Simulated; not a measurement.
# Hg2Nd2, PBE: a self-consistent calculation at fixed positions

Program: an electronic-structure code (development build), plane waves with its own PAW datasets. The cell matches entry 1523853 of the Crystallography Open Database, at 1.001 times its volume per atom.

## Input

Lengths are in Å, energies in eV and positions fractional. Keys for the starting density, mixing and convergence are left out.

```yaml
crystal:
  lattice:
    - [7.56126921, 0.0, 0.0]
    - [0.0, 3.7806346, 0.0]
    - [0.0, 0.0, 3.7806346]
  atoms:
    - { symbol: Hg, position: [0.0, 0.0, 0.0] }
    - { symbol: Hg, position: [0.5, 0.0, 0.0] }
    - { symbol: Nd, position: [0.25, 0.5, 0.5] }
    - { symbol: Nd, position: [0.75, 0.5, 0.5] }
kpoints:
  mp_grid: { grid: [3, 5, 5], shift: [0.5, 0.0, 0.0] }
magnetization:
  spin_polarized: true
scf:
  occupations: { method: fermi_dirac, width: 0.0134 }
hamiltonian:
  pseudopotentials: { kind: paw }
  xc: pbe
basis:
  ecutwfc: 420
```

## Result

- Free energy: -42290.7677 eV per cell, -10572.6919 eV per atom (its zero depends on the PAW datasets)
- Energy extrapolated to zero smearing: -42290.7641 eV per cell
- Valence electrons: 68
- k-points at the start of the run: 38 (the crystal's symmetry wasn't imposed)
- Spin: collinear
- Total spin moment of the cell: about 7.8 μB

Electrons near each atom are the smooth valence density's integral over a sphere (radii in Å: Hg 1.40, Nd 1.40). The spheres may overlap, only waves up to 11 Å⁻¹ are summed, and the values aren't ionic charges. The spin moments are the program's own, from other spheres that don't overlap.

| Atom | Electrons | Spin moment, μB |
|---|---|---|
| Hg 1 | 18.68 | 0.07 |
| Hg 2 | 18.68 | 0.07 |
| Nd 3 | 11.57 | 3.55 |
| Nd 4 | 11.57 | 3.55 |

Long-wave Fourier components of the smooth valence density, as its integral over the cell times exp(-iG·r), in electrons:

| h k l | d, Å | Re | Im |
|---|---|---|---|
| 2 0 0 | 3.781 | 12.6 | 0.00 |
| 0 0 1 | 3.781 | 12.7 | 0.00 |
| 0 1 0 | 3.781 | 12.7 | 0.00 |
| 2 0 1 | 2.673 | 33.7 | 0.00 |
| 2 0 -1 | 2.673 | 33.7 | 0.00 |
| 2 1 0 | 2.673 | 33.7 | 0.00 |
| 2 -1 0 | 2.673 | 33.7 | 0.00 |
| 0 1 1 | 2.673 | 33.7 | 0.00 |
| 0 1 -1 | 2.673 | 33.7 | 0.00 |
| 2 1 1 | 2.183 | 9.41 | 0.00 |
| 2 1 -1 | 2.183 | 9.40 | 0.00 |
| 2 -1 1 | 2.183 | 9.40 | 0.00 |
| 2 -1 -1 | 2.183 | 9.39 | 0.00 |
| 4 0 0 | 1.890 | 19.6 | 0.00 |

This state isn't known to be the ground state. An open f shell has many self-consistent states, and a run often ends in a higher one.
